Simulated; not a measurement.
# Mn2Se2, r2SCAN: a self-consistent calculation at fixed positions

Program: an electronic-structure code (development build), plane waves with its own PAW datasets. The cell matches entry 9008872 of the Crystallography Open Database, at 0.973 times its volume per atom.

## Input

Lengths are in Å, energies in eV and positions fractional. Keys for the starting density, mixing and convergence are left out.

```yaml
crystal:
  lattice:
    - [2.040964, 3.535048, 0.0]
    - [-2.040964, 3.535048, 0.0]
    - [0.0, 0.0, 6.657901]
  atoms:
    - { symbol: Mn, position: [0.33333, 0.33334, 0.0] }
    - { symbol: Mn, position: [0.66666, 0.66667, 0.5] }
    - { symbol: Se, position: [0.33333, 0.33334, 0.385] }
    - { symbol: Se, position: [0.66666, 0.66667, 0.885] }
kpoints:
  mp_grid: { grid: [5, 5, 3], shift: [0.0, 0.0, 0.0] }
magnetization:
  spin_polarized: false
scf:
  occupations: { method: fermi_dirac }
  lower_state_search: "off"
hamiltonian:
  pseudopotentials: { kind: paw }
  xc: r2scan
basis:
  ecutwfc: 500
```

## Result

- Free energy: -18761.6277 eV per cell, -4690.4069 eV per atom (its zero depends on the PAW datasets)
- Energy extrapolated to zero smearing: -18761.5376 eV per cell
- Valence electrons: 62
- k-points at the start of the run: 10
- Spin: not polarised

Electrons near each atom are the smooth valence density's integral over a sphere (radii in Å: Mn 1.40, Se 1.40). The spheres may overlap, only waves up to 11 Å⁻¹ are summed, and the values aren't ionic charges.

| Atom | Electrons |
|---|---|
| Mn 1 | 14.24 |
| Mn 2 | 14.24 |
| Se 3 | 15.12 |
| Se 4 | 15.12 |

Long-wave Fourier components of the smooth valence density, as its integral over the cell times exp(-iG·r), in electrons:

| h k l | d, Å | Re | Im |
|---|---|---|---|
| 0 1 0 | 3.535 | -23.3 | 0.00 |
| 1 0 0 | 3.535 | -23.3 | 0.00 |
| 1 1 0 | 3.535 | -23.3 | 0.00 |
| 0 0 2 | 3.329 | 24.9 | 23.0 |
| 0 1 1 | 3.122 | -12.8 | -3.89 |
| 0 1 -1 | 3.122 | 12.8 | -3.89 |
| 1 0 1 | 3.122 | -12.8 | -3.89 |
| 1 0 -1 | 3.122 | 12.8 | -3.89 |
| 1 1 1 | 3.122 | 12.8 | 3.89 |
| 1 1 -1 | 3.122 | -12.8 | 3.89 |
| 0 1 2 | 2.424 | -10.2 | -9.14 |
| 0 1 -2 | 2.424 | -10.2 | 9.14 |
| 1 0 2 | 2.424 | -10.2 | -9.14 |
| 1 0 -2 | 2.424 | -10.2 | 9.14 |

This state isn't known to be the ground state.
